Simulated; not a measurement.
# Ho2CoCuAs4, BLYP: a self-consistent calculation at fixed positions

Program: an electronic-structure code (development build), plane waves with its own PAW datasets. The cell is a crystal's, with a point defect. It was generated, and needn't be a real material.

## Input

Lengths are in Å, energies in eV and positions fractional. Keys for the starting density, mixing and convergence are left out.

```yaml
crystal:
  lattice:
    - [3.801054, 0.062315, 0.025532]
    - [0.062315, 3.913535, 0.016292]
    - [0.064714, 0.041295, 9.663614]
  atoms:
    - { symbol: Ho, position: [0.237787, 0.203639, 0.237301] }
    - { symbol: Ho, position: [0.751428, 0.725472, 0.79329] }
    - { symbol: Co, position: [0.79417, 0.221488, 0.464938] }
    - { symbol: Cu, position: [0.23, 0.780706, 0.514388] }
    - { symbol: As, position: [0.738261, 0.227657, 0.985499] }
    - { symbol: As, position: [0.249333, 0.747266, 0.009168] }
    - { symbol: As, position: [0.825801, 0.688679, 0.360453] }
    - { symbol: As, position: [0.240893, 0.20881, 0.668817] }
kpoints:
  mp_grid: { grid: [5, 5, 2], shift: [0.5, 0.0, 0.0] }
magnetization:
  spin_polarized: false
scf:
  occupations: { method: fermi_dirac }
  lower_state_search: "off"
hamiltonian:
  pseudopotentials: { kind: paw }
  xc: blyp
basis:
  ecutwfc: 420
```

## Result

- Free energy: -53917.0696 eV per cell, -6739.6337 eV per atom (its zero depends on the PAW datasets)
- Energy extrapolated to zero smearing: -53916.4382 eV per cell
- Valence electrons: 138
- k-points at the start of the run: 26
- Spin: not polarised

Electrons near each atom are the smooth valence density's integral over a sphere (radii in Å: Ho 1.40, Co 1.39, Cu 1.40, As 1.40). The spheres may overlap, only waves up to 11 Å⁻¹ are summed, and the values aren't ionic charges.

| Atom | Electrons |
|---|---|
| Ho 1 | 19.11 |
| Ho 2 | 19.17 |
| Co 3 | 17.07 |
| Cu 4 | 18.97 |
| As 5 | 14.24 |
| As 6 | 14.21 |
| As 7 | 14.77 |
| As 8 | 14.25 |

Long-wave Fourier components of the smooth valence density, as its integral over the cell times exp(-iG·r), in electrons:

| h k l | d, Å | Re | Im |
|---|---|---|---|
| 0 0 1 | 9.663 | -15.1 | -0.62 |
| 0 0 2 | 4.831 | 14.4 | 12.1 |
| 0 1 0 | 3.912 | 7.77 | 1.97 |
| 1 0 0 | 3.799 | 12.4 | -3.58 |
| 0 1 1 | 3.636 | -17.3 | -1.35 |
| 0 1 -1 | 3.616 | 11.2 | 0.55 |
| 1 0 1 | 3.552 | -19.4 | -0.66 |
| 1 0 -1 | 3.520 | -0.33 | 9.66 |
| 0 0 3 | 3.221 | 1.63 | -4.56 |
| 0 1 2 | 3.052 | -12.6 | 0.88 |
| 0 1 -2 | 3.028 | 19.0 | 14.8 |
| 1 0 2 | 3.006 | -35.6 | 7.08 |
| 1 0 -2 | 2.967 | 39.1 | -2.97 |
| 1 1 0 | 2.770 | 1.75 | -8.50 |

This state isn't known to be the ground state.
